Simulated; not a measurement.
# Mg2Na2As2, PBEsol: a self-consistent calculation at fixed positions

Program: an electronic-structure code (development build), plane waves with its own PAW datasets. The cell is strained, with displaced atoms. It was generated, and needn't be a real material.

## Input

Lengths are in Å, energies in eV and positions fractional. Keys for the starting density, mixing and convergence are left out.

```yaml
crystal:
  lattice:
    - [4.395102, -0.010516, 0.002095]
    - [-0.010516, 4.440412, 0.014864]
    - [0.003382, 0.023994, 7.18028]
  atoms:
    - { symbol: Mg, position: [0.018961, 0.948563, 0.003121] }
    - { symbol: Mg, position: [0.481294, 0.479886, 0.990006] }
    - { symbol: Na, position: [0.491912, 0.008488, 0.658224] }
    - { symbol: Na, position: [0.019613, 0.522555, 0.378666] }
    - { symbol: As, position: [0.509965, 0.031167, 0.253883] }
    - { symbol: As, position: [4.3e-05, 0.521136, 0.779064] }
kpoints:
  mp_grid: { grid: [4, 4, 3], shift: [0.5, 0.5, 0.5] }
magnetization:
  spin_polarized: false
scf:
  occupations: { method: cold, width: 0.0129 }
  lower_state_search: "off"
hamiltonian:
  pseudopotentials: { kind: paw }
  xc: pbesol
basis:
  ecutwfc: 420
```

## Result

- Free energy: -16405.1325 eV per cell, -2734.1887 eV per atom (its zero depends on the PAW datasets)
- Energy extrapolated to zero smearing: -16405.1325 eV per cell
- Valence electrons: 68
- k-points at the start of the run: 24
- Spin: not polarised

Electrons near each atom are the smooth valence density's integral over a sphere (radii in Å: Mg 1.40, Na 1.40, As 1.40). The spheres may overlap, only waves up to 11 Å⁻¹ are summed, and the values aren't ionic charges.

| Atom | Electrons |
|---|---|
| Mg 1 | 8.99 |
| Mg 2 | 8.99 |
| Na 3 | 8.26 |
| Na 4 | 8.25 |
| As 5 | 13.99 |
| As 6 | 14.14 |

Long-wave Fourier components of the smooth valence density, as the integral over the cell of the density times exp(-iG·r), in electrons:

| h k l | d, Å | Re | Im |
|---|---|---|---|
| 0 0 1 | 7.180 | 9.95 | 1.33 |
| 0 1 0 | 4.440 | -0.44 | 1.49 |
| 1 0 0 | 4.395 | 0.00 | -2.49 |
| 0 1 1 | 3.788 | -4.11 | -11.1 |
| 0 1 -1 | 3.765 | 1.20 | 13.6 |
| 1 0 1 | 3.750 | 1.59 | 10.3 |
| 1 0 -1 | 3.747 | 0.67 | -12.3 |
| 0 0 2 | 3.590 | -9.21 | 5.84 |
| 1 -1 0 | 3.131 | -20.3 | -6.73 |
| 1 1 0 | 3.116 | -19.5 | 9.00 |
| 1 -1 -1 | 2.874 | 19.5 | -2.29 |
| 1 -1 1 | 2.866 | 20.3 | -3.30 |
| 1 1 1 | 2.864 | 22.3 | 1.08 |
| 1 1 -1 | 2.853 | 17.7 | 2.97 |

This state isn't known to be the ground state.
